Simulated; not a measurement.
# BaTiO3, PBE0: a self-consistent calculation at fixed positions

Program: an electronic-structure code (development build), plane waves with its own PAW datasets. The cell matches entry 9016638 of the Crystallography Open Database, at 1.043 times its volume per atom.

## Input

Lengths are in Å, energies in eV and positions fractional. Keys for the starting density, mixing and convergence are left out.

```yaml
crystal:
  lattice:
    - [-4.04381655, 0.0, 0.0]
    - [0.0, -2.87769766, 2.88530378]
    - [0.0, 2.87769766, 2.88530378]
  atoms:
    - { symbol: Ba, position: [0.0, 0.0, 0.0] }
    - { symbol: Ti, position: [0.5, 0.5169, 0.5169], spin: 1.0 }
    - { symbol: O, position: [0.0, 0.401, 0.401] }
    - { symbol: O, position: [0.5, 0.9926, 0.5046] }
    - { symbol: O, position: [0.5, 0.5046, 0.9926] }
kpoints:
  mp_grid: { grid: [3, 3, 3], shift: [0, 0, 0] }
magnetization:
  spin_polarized: true
scf:
  occupations: { method: fermi_dirac }
hamiltonian:
  pseudopotentials: { kind: paw }
  xc: pbe0
basis:
  ecutwfc: 420
```

## Result

The hybrid ran on the mesh above. Its free energy and density were then corrected to a 5×5×5 mesh, by adding the change that a PBE run showed between the two meshes.

- Free energy: -10161.7744 eV per cell, -2032.3549 eV per atom (its zero depends on the PAW datasets)
- Valence electrons: 40
- k-points at the start of the run: 8
- Spin: collinear, with every site's spin moment under 0.01 μB

Electrons near each atom are the smooth valence density's integral over a sphere (radii in Å: Ba 1.40, Ti 1.40, O 0.95). The spheres may overlap, only waves up to 11 Å⁻¹ are summed, and the values aren't ionic charges.

| Atom | Electrons |
|---|---|
| Ba 1 | 7.47 |
| Ti 2 | 11.26 |
| O 3 | 5.70 |
| O 4 | 5.71 |
| O 5 | 5.71 |

Long-wave Fourier components of the smooth valence density, as its integral over the cell times exp(-iG·r), in electrons:

| h k l | d, Å | Re | Im |
|---|---|---|---|
| 0 0 1 | 4.075 | -7.43 | -1.74 |
| 0 1 0 | 4.075 | -7.43 | -1.74 |
| 1 0 0 | 4.044 | -8.45 | 0.00 |
| 0 1 1 | 2.885 | 2.45 | 2.60 |
| 0 1 -1 | 2.878 | 5.60 | 0.00 |
| 1 0 1 | 2.870 | 6.34 | -3.66 |
| 1 0 -1 | 2.870 | 6.34 | 3.66 |
| 1 1 0 | 2.870 | 6.34 | -3.66 |
| 1 -1 0 | 2.870 | 6.34 | 3.66 |
| 1 1 1 | 2.349 | 4.95 | 4.93 |
| 1 -1 -1 | 2.349 | 4.95 | -4.93 |
| 1 1 -1 | 2.345 | 7.27 | 0.00 |
| 1 -1 1 | 2.345 | 7.27 | 0.00 |
| 0 0 2 | 2.038 | 13.0 | 2.09 |

This state isn't known to be the ground state. A hybrid can settle in a wrong state on a partly filled d or f shell, so these values are doubtful.
